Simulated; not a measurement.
# MnPd3, a composed functional: a self-consistent calculation at fixed positions

Program: an electronic-structure code (development build), plane waves with its own PAW datasets. The cell is a known structure type with other elements put in, then strained and with its atoms displaced. It was generated, and needn't be a real material.

## Input

Lengths are in Å, energies in eV and positions fractional. Keys for the starting density, mixing and convergence are left out.

```yaml
crystal:
  lattice:
    - [3.866544, 0.020386, -0.009361]
    - [0.020386, 3.903158, -0.036748]
    - [-0.009361, -0.036748, 3.883551]
  atoms:
    - { symbol: Mn, position: [0.047986, 0.977076, 0.010447], spin: 4.5 }
    - { symbol: Pd, position: [0.994597, 0.55526, 0.488179], spin: 1.0 }
    - { symbol: Pd, position: [0.507233, 0.933401, 0.496367], spin: 1.0 }
    - { symbol: Pd, position: [0.479682, 0.538369, 0.973786], spin: 1.0 }
kpoints:
  mp_grid: { grid: [5, 5, 5], shift: [0, 0, 0] }
magnetization:
  spin_polarized: true
scf:
  occupations: { method: gaussian, width: 0.0444 }
hamiltonian:
  pseudopotentials: { kind: paw }
  xc:
    exchange: pbe
    correlation: pbe
    exx: [{ coeff: 0.249, omega: 0.582 }, { coeff: 0.039 }]
basis:
  ecutwfc: 420
```

## Result

- Free energy: -24823.8479 eV per cell, -6205.9620 eV per atom (its zero depends on the PAW datasets)
- Energy extrapolated to zero smearing: -24823.8475 eV per cell
- Valence electrons: 69
- k-points at the start of the run: 63
- Spin: collinear
- Total spin moment of the cell: about 5.1 μB

Electrons near each atom are the smooth valence density's integral over a sphere (radii in Å: Mn 1.40, Pd 1.40). The spheres may overlap, only waves up to 11 Å⁻¹ are summed, and the values aren't ionic charges. The spin moments are the program's own, from other spheres that don't overlap.

| Atom | Electrons | Spin moment, μB |
|---|---|---|
| Mn 1 | 14.35 | 4.08 |
| Pd 2 | 17.63 | 0.29 |
| Pd 3 | 17.70 | 0.29 |
| Pd 4 | 17.61 | 0.28 |

Long-wave Fourier components of the smooth valence density, as its integral over the cell times exp(-iG·r), in electrons:

| h k l | d, Å | Re | Im |
|---|---|---|---|
| 0 1 0 | 3.902 | -2.11 | 15.3 |
| 0 0 1 | 3.883 | -2.17 | 0.14 |
| 1 0 0 | 3.866 | -2.42 | -4.19 |
| 0 1 -1 | 2.779 | -0.55 | -2.29 |
| 1 1 0 | 2.761 | 0.02 | -3.36 |
| 1 0 -1 | 2.746 | -1.35 | -2.21 |
| 1 0 1 | 2.733 | -1.19 | -8.03 |
| 1 -1 0 | 2.732 | -0.83 | 0.46 |
| 0 1 1 | 2.727 | -0.41 | -5.88 |
| 1 1 -1 | 2.268 | 33.3 | -3.51 |
| 1 -1 1 | 2.245 | 30.4 | 0.45 |
| 1 1 1 | 2.233 | 33.1 | -0.13 |
| 1 -1 -1 | 2.224 | 31.9 | -2.75 |
| 0 2 0 | 1.951 | 23.6 | -0.50 |

This state isn't known to be the ground state.
